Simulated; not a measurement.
# Rh3Pa, HSE06: a self-consistent calculation at fixed positions

Program: an electronic-structure code (development build), plane waves with its own PAW datasets. The cell is strained, with displaced atoms. It was generated, and needn't be a real material.

## Input

Lengths are in Å, energies in eV and positions fractional. Keys for the starting density, mixing and convergence are left out.

```yaml
crystal:
  lattice:
    - [4.054284, 0.016443, 0.007011]
    - [0.016443, 4.072124, 0.01562]
    - [0.007011, 0.01562, 4.073674]
  atoms:
    - { symbol: Rh, position: [0.999776, 0.484736, 0.488071] }
    - { symbol: Rh, position: [0.521997, 0.997798, 0.531152] }
    - { symbol: Rh, position: [0.499406, 0.499151, 0.017048] }
    - { symbol: Pa, position: [0.989228, 0.969851, 0.994343] }
kpoints:
  mp_grid: { grid: [3, 3, 3], shift: [0, 0, 0] }
magnetization:
  spin_polarized: false
scf:
  occupations: { method: fermi_dirac, width: 0.0881 }
hamiltonian:
  pseudopotentials: { kind: paw }
  xc: hse06
basis:
  ecutwfc: 420
```

## Result

The hybrid ran on the mesh above. Its free energy and density were then corrected to a 5×5×5 mesh, by adding the change that a PBE run showed between the two meshes.

- Free energy: -32866.9519 eV per cell, -8216.7380 eV per atom (its zero depends on the PAW datasets)
- Valence electrons: 64
- k-points at the start of the run: 14
- Spin: not polarised

Electrons near each atom are the smooth valence density's integral over a sphere (radii in Å: Rh 1.40, Pa 1.40). The spheres may overlap, only waves up to 11 Å⁻¹ are summed, and the values aren't ionic charges.

| Atom | Electrons |
|---|---|
| Rh 1 | 16.42 |
| Rh 2 | 16.44 |
| Rh 3 | 16.43 |
| Pa 4 | 9.80 |

Long-wave Fourier components of the smooth valence density, as its integral over the cell times exp(-iG·r), in electrons:

| h k l | d, Å | Re | Im |
|---|---|---|---|
| 0 0 1 | 4.074 | -5.78 | 0.44 |
| 0 1 0 | 4.072 | -6.05 | 0.23 |
| 1 0 0 | 4.054 | -5.87 | 2.28 |
| 0 1 1 | 2.891 | -6.17 | 5.71 |
| 1 1 0 | 2.885 | -6.14 | 1.49 |
| 1 0 1 | 2.878 | -6.65 | -2.69 |
| 0 1 -1 | 2.869 | -5.90 | -2.46 |
| 1 0 -1 | 2.869 | -6.06 | 0.37 |
| 1 -1 0 | 2.861 | -5.99 | 2.03 |
| 1 1 1 | 2.363 | 27.0 | -1.27 |
| 1 1 -1 | 2.345 | 27.3 | 2.30 |
| 1 -1 -1 | 2.345 | 27.2 | -0.56 |
| 1 -1 1 | 2.338 | 26.8 | -4.09 |
| 0 0 2 | 2.037 | 21.4 | -2.94 |

This state isn't known to be the ground state.
